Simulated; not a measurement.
# Ca2Al2F10, r2SCAN: a self-consistent calculation at fixed positions

Program: an electronic-structure code (development build), plane waves with its own PAW datasets. The cell is a slab in vacuum. It was generated, and needn't be a real material.

## Input

Lengths are in Å, energies in eV and positions fractional. Keys for the starting density, mixing and convergence are left out.

```yaml
crystal:
  lattice:
    - [5.335573, 0.0, 0.0]
    - [-1.7476, 4.972374, 0.0]
    - [0.0, 0.0, 22.97490661]
  atoms:
    - { symbol: Ca, position: [0.268194, 0.875515, 0.59046688] }
    - { symbol: Ca, position: [0.355515, 0.582708, 0.44240419] }
    - { symbol: Al, position: [0.937831, 0.008889, 0.37301509] }
    - { symbol: Al, position: [0.807835, 0.232194, 0.51837317] }
    - { symbol: F, position: [0.66798, 0.234623, 0.58429277] }
    - { symbol: F, position: [0.96568, 0.19377, 0.44952232] }
    - { symbol: F, position: [0.673487, 0.778325, 0.38777378] }
    - { symbol: F, position: [0.594166, 0.924773, 0.51052014] }
    - { symbol: F, position: [0.275261, 0.295067, 0.36996886] }
    - { symbol: F, position: [0.069593, 0.501021, 0.52427565] }
    - { symbol: F, position: [0.158197, 0.829254, 0.40316155] }
    - { symbol: F, position: [0.598584, 0.383298, 0.48628782] }
    - { symbol: F, position: [0.448915, 0.596212, 0.63003114] }
    - { symbol: F, position: [0.001096, 0.073193, 0.55055683] }
kpoints:
  mp_grid: { grid: [4, 4, 1], shift: [0.5, 0.5, 0.0] }
magnetization:
  spin_polarized: false
scf:
  occupations: { method: methfessel_paxton, width: 0.0205 }
  lower_state_search: "off"
hamiltonian:
  pseudopotentials: { kind: paw }
  xc: r2scan
efield:
  axis: 3
  dipole_correction: true
  amplitude: 0.015
basis:
  ecutwfc: 500
```

## Result

- Free energy: -12839.8597 eV per cell, -917.1328 eV per atom (its zero depends on the PAW datasets)
- Energy extrapolated to zero smearing: -12839.8595 eV per cell
- Valence electrons: 96
- k-points at the start of the run: 8
- Spin: not polarised

Electrons near each atom are the smooth valence density's integral over a sphere (radii in Å: Ca 1.40, Al 1.40, F 0.96). The spheres may overlap, only waves up to 11 Å⁻¹ are summed, and the values aren't ionic charges.

| Atom | Electrons |
|---|---|
| Ca 1 | 8.39 |
| Ca 2 | 8.72 |
| Al 3 | 3.82 |
| Al 4 | 6.98 |
| F 5 | 6.82 |
| F 6 | 6.82 |
| F 7 | 6.87 |
| F 8 | 6.86 |
| F 9 | 6.74 |
| F 10 | 6.87 |
| F 11 | 6.78 |
| F 12 | 6.83 |
| F 13 | 6.61 |
| F 14 | 6.85 |

Long-wave Fourier components of the smooth valence density, as the integral over the cell of the density times exp(-iG·r), in electrons:

| h k l | d, Å | Re | Im |
|---|---|---|---|
| 0 0 1 | 22.975 | -83.1 | -3.83 |
| 0 0 2 | 11.488 | 51.1 | 4.99 |
| 0 0 3 | 7.658 | -15.0 | -2.71 |
| 0 0 4 | 5.744 | -10.2 | -1.56 |
| 1 0 0 | 5.034 | -5.97 | -8.26 |
| 0 1 0 | 4.972 | 0.18 | 0.27 |
| 1 0 1 | 4.917 | 0.98 | 1.28 |
| 1 0 -1 | 4.917 | 6.28 | 9.32 |
| 0 1 1 | 4.860 | -0.03 | 1.57 |
| 0 1 -1 | 4.860 | -1.03 | 0.73 |
| 1 0 2 | 4.611 | 5.91 | 6.77 |
| 1 0 -2 | 4.611 | -2.45 | -3.10 |
| 0 0 5 | 4.595 | 17.7 | 5.31 |
| 0 1 2 | 4.563 | -1.41 | -7.29 |

This state isn't known to be the ground state.
